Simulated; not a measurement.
# K2H8Al2, PBE: a self-consistent calculation at fixed positions

Program: an electronic-structure code (development build), plane waves with its own PAW datasets. The cell is disordered. It was generated, and needn't be a real material.

## Input

Lengths are in Å, energies in eV and positions fractional. Keys for the starting density, mixing and convergence are left out.

```yaml
crystal:
  lattice:
    - [5.799006, 0.16144, 0.231974]
    - [0.045569, 5.593637, 0.830147]
    - [0.819777, -0.339173, 6.528726]
  atoms:
    - { symbol: K, position: [0.732257, 0.898008, 0.223678] }
    - { symbol: K, position: [0.262559, 0.275326, 0.917814] }
    - { symbol: H, position: [0.94274, 0.173863, 0.618809] }
    - { symbol: H, position: [0.74917, 0.406446, 0.158209] }
    - { symbol: H, position: [0.672447, 0.308371, 0.55717] }
    - { symbol: H, position: [0.017636, 0.717183, 0.882023] }
    - { symbol: H, position: [0.887798, 0.591812, 0.711372] }
    - { symbol: H, position: [0.049892, 0.951454, 0.505355] }
    - { symbol: H, position: [0.95151, 0.317888, 0.401403] }
    - { symbol: H, position: [0.145755, 0.669906, 0.666113] }
    - { symbol: Al, position: [0.227508, 0.586431, 0.348544] }
    - { symbol: Al, position: [0.551414, 0.784252, 0.742381] }
kpoints:
  mp_grid: { grid: [3, 3, 3], shift: [0.5, 0.5, 0.0] }
magnetization:
  spin_polarized: false
scf:
  occupations: { method: fermi_dirac, width: 0.0668 }
  lower_state_search: "off"
hamiltonian:
  pseudopotentials: { kind: paw }
  xc: pbe
basis:
  ecutwfc: 420
```

## Result

- Free energy: -4266.8642 eV per cell, -355.5720 eV per atom (its zero depends on the PAW datasets)
- Energy extrapolated to zero smearing: -4266.8357 eV per cell
- Valence electrons: 32
- k-points at the start of the run: 14
- Spin: not polarised

Electrons near each atom are the smooth valence density's integral over a sphere (radii in Å: K 1.40, H 0.66, Al 1.40). The spheres may overlap, only waves up to 11 Å⁻¹ are summed, and the values aren't ionic charges.

| Atom | Electrons |
|---|---|
| K 1 | 7.83 |
| K 2 | 7.82 |
| H 3 | 0.45 |
| H 4 | 0.52 |
| H 5 | 0.49 |
| H 6 | 0.50 |
| H 7 | 0.51 |
| H 8 | 0.51 |
| H 9 | 0.49 |
| H 10 | 0.52 |
| Al 11 | 1.61 |
| Al 12 | 1.58 |

Long-wave Fourier components of the smooth valence density, as its integral over the cell times exp(-iG·r), in electrons:

| h k l | d, Å | Re | Im |
|---|---|---|---|
| 0 0 1 | 6.475 | 3.87 | -1.42 |
| 1 0 0 | 5.727 | 1.42 | 0.63 |
| 0 1 0 | 5.627 | 1.79 | -0.66 |
| 1 0 1 | 4.675 | 6.82 | -3.63 |
| 0 1 1 | 4.450 | 4.43 | -8.42 |
| 0 1 -1 | 4.070 | -4.65 | 0.83 |
| 1 1 0 | 4.068 | -8.31 | 5.59 |
| 1 0 -1 | 3.986 | -10.4 | -4.70 |
| 1 -1 0 | 3.962 | 6.57 | 5.42 |
| 1 1 1 | 3.760 | -4.23 | 2.40 |
| 1 -1 1 | 3.452 | 10.9 | 0.24 |
| 1 -1 -1 | 3.311 | 0.48 | 0.29 |
| 0 0 2 | 3.237 | -2.79 | 1.84 |
| 1 1 -1 | 3.197 | -9.15 | 1.71 |

This state isn't known to be the ground state.
